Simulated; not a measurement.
# Rh4C8Ce4, a composed functional: a self-consistent calculation at fixed positions

Program: an electronic-structure code (development build), plane waves with its own PAW datasets. The cell matches entry 4002638 of the Crystallography Open Database, at 0.981 times its volume per atom.

## Input

Lengths are in Å, energies in eV and positions fractional. Keys for the starting density, mixing and convergence are left out.

```yaml
crystal:
  lattice:
    - [3.89995356, 0.0, 0.0]
    - [0.0, 3.89995356, 0.0]
    - [0.0, 0.0, 15.1645538]
  atoms:
    - { symbol: Rh, position: [0.148, 0.1533, 0.594], spin: 1.0 }
    - { symbol: Rh, position: [0.8467, 0.148, 0.344], spin: 1.0 }
    - { symbol: Rh, position: [0.852, 0.8467, 0.094], spin: 1.0 }
    - { symbol: Rh, position: [0.1533, 0.852, 0.844], spin: 1.0 }
    - { symbol: C, position: [0.145, 0.165, 0.4605] }
    - { symbol: C, position: [0.835, 0.145, 0.2105] }
    - { symbol: C, position: [0.855, 0.835, 0.9605] }
    - { symbol: C, position: [0.165, 0.855, 0.7105] }
    - { symbol: C, position: [0.15, 0.647, 0.637] }
    - { symbol: C, position: [0.353, 0.15, 0.387] }
    - { symbol: C, position: [0.85, 0.353, 0.137] }
    - { symbol: C, position: [0.647, 0.85, 0.887] }
    - { symbol: Ce, position: [0.3485, 0.3517, 0.0], spin: 1.0 }
    - { symbol: Ce, position: [0.6483, 0.3485, 0.75], spin: 1.0 }
    - { symbol: Ce, position: [0.6515, 0.6483, 0.5], spin: 1.0 }
    - { symbol: Ce, position: [0.3517, 0.6515, 0.25], spin: 1.0 }
kpoints:
  mp_grid: { grid: [5, 5, 2], shift: [0.5, 0.5, 0.0] }
magnetization:
  spin_polarized: true
scf:
  occupations: { method: fermi_dirac }
  lower_state_search: "off"
hamiltonian:
  pseudopotentials: { kind: paw }
  xc:
    exchange: { pbe: { weight: 1.0, kappa: 1.011, mu: 0.1105 } }
    correlation: { pbe: 1.0 }
basis:
  ecutwfc: 420
```

## Result

- Free energy: -53093.1247 eV per cell, -3318.3203 eV per atom (its zero depends on the PAW datasets)
- Energy extrapolated to zero smearing: -53092.7418 eV per cell
- Valence electrons: 148
- k-points at the start of the run: 14
- Spin: collinear
- Total spin moment of the cell: about 2.3 μB

Electrons near each atom are the smooth valence density's integral over a sphere (radii in Å: Rh 1.40, C 1.06, Ce 1.40). The spheres may overlap, only waves up to 11 Å⁻¹ are summed, and the values aren't ionic charges. The spin moments are the program's own, from other spheres that don't overlap.

| Atom | Electrons | Spin moment, μB |
|---|---|---|
| Rh 1 | 16.81 | -0.02 |
| Rh 2 | 16.81 | -0.02 |
| Rh 3 | 16.81 | -0.02 |
| Rh 4 | 16.81 | -0.02 |
| C 5 | 4.20 | 0.00 |
| C 6 | 4.20 | 0.00 |
| C 7 | 4.20 | 0.00 |
| C 8 | 4.20 | 0.00 |
| C 9 | 4.20 | 0.00 |
| C 10 | 4.20 | 0.00 |
| C 11 | 4.20 | 0.00 |
| C 12 | 4.20 | 0.00 |
| Ce 13 | 9.33 | 0.53 |
| Ce 14 | 9.33 | 0.53 |
| Ce 15 | 9.33 | 0.53 |
| Ce 16 | 9.33 | 0.53 |

Long-wave Fourier components of the smooth valence density, as the integral over the cell of the density times exp(-iG·r), in electrons:

| h k l | d, Å | Re | Im |
|---|---|---|---|
| 0 1 0 | 3.900 | 20.8 | 0.00 |
| 1 0 0 | 3.900 | 20.8 | 0.00 |
| 0 0 4 | 3.791 | -15.0 | -22.8 |
| 0 1 1 | 3.777 | -6.78 | 22.4 |
| 0 1 -1 | 3.777 | 6.78 | 22.4 |
| 1 0 1 | 3.777 | 22.4 | 6.78 |
| 1 0 -1 | 3.777 | -22.4 | 6.78 |
| 0 1 2 | 3.468 | 0.02 | 6.62 |
| 0 1 -2 | 3.468 | 0.02 | -6.62 |
| 1 0 2 | 3.468 | -0.02 | -6.62 |
| 1 0 -2 | 3.468 | -0.02 | 6.62 |
| 0 1 3 | 3.088 | 1.10 | -21.7 |
| 0 1 -3 | 3.088 | -1.10 | -21.7 |
| 1 0 3 | 3.088 | 21.7 | 1.10 |

This state isn't known to be the ground state. An open f shell has many self-consistent states, and a run often ends in a higher one.
